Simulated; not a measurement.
# S4N4C4Ca2Cr, PBE: a self-consistent calculation at fixed positions

Program: an electronic-structure code (development build), plane waves with its own PAW datasets. The cell is a crystal's, with a point defect. It was generated, and needn't be a real material.

## Input

Lengths are in Å, energies in eV and positions fractional. Keys for the starting density, mixing and convergence are left out.

```yaml
crystal:
  lattice:
    - [4.856651, 3.264255, -0.085578]
    - [4.879484, -3.298437, -0.080592]
    - [0.250045, 0.005708, -7.943132]
  atoms:
    - { symbol: S, position: [0.739953, 0.855795, 0.330679] }
    - { symbol: S, position: [0.139206, 0.271632, 0.18494] }
    - { symbol: S, position: [0.252326, 0.144298, 0.669763] }
    - { symbol: S, position: [0.868943, 0.740203, 0.824731] }
    - { symbol: "N", position: [0.758955, 0.332242, 0.55164] }
    - { symbol: "N", position: [0.648177, 0.232043, 0.94274] }
    - { symbol: "N", position: [0.218407, 0.685388, 0.445686] }
    - { symbol: "N", position: [0.354091, 0.777603, 0.040271] }
    - { symbol: C, position: [0.981046, 0.26779, 0.599067] }
    - { symbol: C, position: [0.751779, 0.025871, 0.890432] }
    - { symbol: C, position: [0.010126, 0.732191, 0.396586] }
    - { symbol: C, position: [0.236048, 0.013233, 0.105664] }
    - { symbol: Ca, position: [0.596406, 0.40837, 0.25542] }
    - { symbol: Ca, position: [0.414161, 0.579407, 0.758291] }
    - { symbol: Cr, position: [0.076187, 0.022481, 0.424297] }
kpoints:
  mp_grid: { grid: [4, 4, 3], shift: [0.5, 0.5, 0.0] }
magnetization:
  spin_polarized: false
scf:
  occupations: { method: fermi_dirac }
  lower_state_search: "off"
hamiltonian:
  pseudopotentials: { kind: paw }
  xc: pbe
basis:
  ecutwfc: 420
```

## Result

- Free energy: -13158.6988 eV per cell, -877.2466 eV per atom (its zero depends on the PAW datasets)
- Energy extrapolated to zero smearing: -13158.5697 eV per cell
- Valence electrons: 94
- k-points at the start of the run: 24
- Spin: not polarised

Electrons near each atom are the smooth valence density's integral over a sphere (radii in Å: S 1.32, N 1.02, C 1.06, Ca 1.40, Cr 1.40). The spheres may overlap, only waves up to 11 Å⁻¹ are summed, and the values aren't ionic charges.

| Atom | Electrons |
|---|---|
| S 1 | 5.80 |
| S 2 | 5.88 |
| S 3 | 5.79 |
| S 4 | 5.61 |
| N 5 | 5.15 |
| N 6 | 5.24 |
| N 7 | 5.42 |
| N 8 | 4.85 |
| C 9 | 4.77 |
| C 10 | 4.63 |
| C 11 | 5.01 |
| C 12 | 4.28 |
| Ca 13 | 8.35 |
| Ca 14 | 8.36 |
| Cr 15 | 14.21 |

Long-wave Fourier components of the smooth valence density, as its integral over the cell times exp(-iG·r), in electrons:

| h k l | d, Å | Re | Im |
|---|---|---|---|
| 0 0 1 | 7.938 | -12.2 | -5.72 |
| 0 1 0 | 5.458 | 6.36 | -2.70 |
| 1 0 0 | 5.422 | 5.83 | -4.99 |
| 1 1 0 | 4.863 | 24.4 | -6.67 |
| 0 1 1 | 4.553 | -4.27 | -3.78 |
| 1 0 1 | 4.538 | -19.0 | -1.28 |
| 0 1 -1 | 4.444 | -2.00 | 6.77 |
| 1 0 -1 | 4.419 | -15.2 | 9.38 |
| 1 1 1 | 4.239 | -12.1 | 2.69 |
| 1 1 -1 | 4.060 | -4.05 | 8.62 |
| 0 0 2 | 3.969 | 0.21 | 11.3 |
| 1 -1 0 | 3.281 | 9.43 | -4.59 |
| 0 1 2 | 3.250 | 1.71 | 7.51 |
| 1 0 2 | 3.247 | 3.51 | 3.27 |

This state isn't known to be the ground state.
